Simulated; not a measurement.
# S2Li2Cl8, r2SCAN: a self-consistent calculation at fixed positions

Program: an electronic-structure code (development build), plane waves with its own PAW datasets. The cell is a known structure type with other elements put in, at an estimated volume. It was generated, and needn't be a real material.

## Input

Lengths are in Å, energies in eV and positions fractional. Keys for the starting density, mixing and convergence are left out.

```yaml
crystal:
  lattice:
    - [0.0, 6.117052, 0.0]
    - [6.117052, 0.0, 0.0]
    - [3.058526, 3.058526, -6.361663]
  atoms:
    - { symbol: S, position: [0.875, 0.625, 0.75] }
    - { symbol: S, position: [0.125, 0.375, 0.25] }
    - { symbol: Li, position: [0.375, 0.125, 0.75] }
    - { symbol: Li, position: [0.625, 0.875, 0.25] }
    - { symbol: Cl, position: [0.1292, 0.762, 0.9126] }
    - { symbol: Cl, position: [0.262, 0.9582, 0.4126] }
    - { symbol: Cl, position: [0.4582, 0.3254, 0.9126] }
    - { symbol: Cl, position: [0.8254, 0.6292, 0.4126] }
    - { symbol: Cl, position: [0.8708, 0.238, 0.0874] }
    - { symbol: Cl, position: [0.738, 0.0418, 0.5874] }
    - { symbol: Cl, position: [0.5418, 0.6746, 0.0874] }
    - { symbol: Cl, position: [0.1746, 0.3708, 0.5874] }
kpoints:
  mp_grid: { grid: [3, 3, 3], shift: [0.0, 0.0, 0.0] }
magnetization:
  spin_polarized: false
scf:
  occupations: { method: cold, width: 0.2434 }
  lower_state_search: "off"
hamiltonian:
  pseudopotentials: { kind: paw }
  xc: r2scan
basis:
  ecutwfc: 500
```

## Result

- Free energy: -10893.2883 eV per cell, -907.7740 eV per atom (its zero depends on the PAW datasets)
- Energy extrapolated to zero smearing: -10893.2502 eV per cell
- Valence electrons: 74
- k-points at the start of the run: 6
- Spin: not polarised

Electrons near each atom are the smooth valence density's integral over a sphere (radii in Å: S 1.32, Li 1.40, Cl 1.28). The spheres may overlap, only waves up to 11 Å⁻¹ are summed, and the values aren't ionic charges.

| Atom | Electrons |
|---|---|
| S 1 | 4.67 |
| S 2 | 4.67 |
| Li 3 | 3.24 |
| Li 4 | 3.24 |
| Cl 5 | 6.12 |
| Cl 6 | 6.12 |
| Cl 7 | 6.12 |
| Cl 8 | 6.12 |
| Cl 9 | 6.12 |
| Cl 10 | 6.12 |
| Cl 11 | 6.12 |
| Cl 12 | 6.12 |

Long-wave Fourier components of the smooth valence density, as its integral over the cell times exp(-iG·r), in electrons:

| h k l | d, Å | Re | Im |
|---|---|---|---|
| 0 1 0 | 5.513 | -3.99 | 0.00 |
| 0 1 1 | 5.513 | -3.99 | 0.00 |
| 1 0 0 | 5.513 | 3.99 | 0.00 |
| 1 0 1 | 5.513 | -3.99 | 0.00 |
| 1 1 0 | 3.577 | -8.19 | 0.00 |
| 1 1 2 | 3.577 | 8.19 | 0.00 |
| 1 -1 1 | 3.577 | 8.19 | 0.00 |
| 1 -1 -1 | 3.577 | -8.19 | 0.00 |
| 0 1 2 | 3.485 | -7.20 | 0.00 |
| 0 1 -1 | 3.485 | -7.20 | 0.00 |
| 1 0 2 | 3.485 | 7.20 | 0.00 |
| 1 0 -1 | 3.485 | -7.20 | 0.00 |
| 0 0 2 | 3.181 | 4.57 | 0.00 |
| 0 2 1 | 3.058 | -11.3 | 0.00 |

This state isn't known to be the ground state.
